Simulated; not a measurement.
# Lu2Cu4, HSE06: a self-consistent calculation at fixed positions

Program: an electronic-structure code (development build), plane waves with its own PAW datasets. The cell is a known structure type with other elements put in, at an estimated volume. It was generated, and needn't be a real material.

## Input

Lengths are in Å, energies in eV and positions fractional. Keys for the starting density, mixing and convergence are left out.

```yaml
crystal:
  lattice:
    - [-2.134061, 3.37062, 3.624912]
    - [4.268122, 0.0, 0.0]
    - [2.134061, 3.37062, -3.624912]
  atoms:
    - { symbol: Lu, position: [0.794, 0.544, 0.706] }
    - { symbol: Lu, position: [0.206, 0.456, 0.294] }
    - { symbol: Cu, position: [0.218, 0.162, 0.894] }
    - { symbol: Cu, position: [0.606, 0.162, 0.282] }
    - { symbol: Cu, position: [0.782, 0.838, 0.106] }
    - { symbol: Cu, position: [0.394, 0.838, 0.718] }
kpoints:
  mp_grid: { grid: [2, 3, 2], shift: [0, 0, 0] }
magnetization:
  spin_polarized: false
scf:
  occupations: { method: fermi_dirac }
hamiltonian:
  pseudopotentials: { kind: paw }
  xc: hse06
basis:
  ecutwfc: 420
```

## Result

The hybrid ran on the mesh above. Its free energy and density were then corrected to a 4×5×4 mesh, by adding the change that a PBE run showed between the two meshes.

- Free energy: -55962.5077 eV per cell, -9327.0846 eV per atom (its zero depends on the PAW datasets)
- Valence electrons: 126
- k-points at the start of the run: 6
- Spin: not polarised

Electrons near each atom are the smooth valence density's integral over a sphere (radii in Å: Lu 1.40, Cu 1.40). The spheres may overlap, only waves up to 11 Å⁻¹ are summed, and the values aren't ionic charges.

| Atom | Electrons |
|---|---|
| Lu 1 | 22.76 |
| Lu 2 | 22.76 |
| Cu 3 | 18.73 |
| Cu 4 | 18.73 |
| Cu 5 | 18.73 |
| Cu 6 | 18.73 |

Long-wave Fourier components of the smooth valence density, as its integral over the cell times exp(-iG·r), in electrons:

| h k l | d, Å | Re | Im |
|---|---|---|---|
| 0 0 1 | 4.937 | 8.51 | 0.00 |
| 1 0 0 | 4.937 | -8.51 | 0.00 |
| 0 1 0 | 3.678 | -3.29 | 0.00 |
| 1 -1 -1 | 3.678 | -3.30 | 0.00 |
| 1 0 -1 | 3.625 | 3.91 | 0.00 |
| 1 0 1 | 3.371 | 10.4 | 0.00 |
| 0 1 -1 | 2.557 | 32.8 | 0.00 |
| 1 1 0 | 2.557 | -32.8 | 0.00 |
| 1 -1 -2 | 2.557 | 32.8 | 0.00 |
| 2 -1 -1 | 2.557 | -32.8 | 0.00 |
| 0 1 2 | 2.485 | 50.4 | 0.00 |
| 1 1 1 | 2.485 | 50.4 | 0.00 |
| 1 -1 1 | 2.485 | 50.4 | 0.00 |
| 2 -1 0 | 2.485 | 50.4 | 0.00 |

This state isn't known to be the ground state.
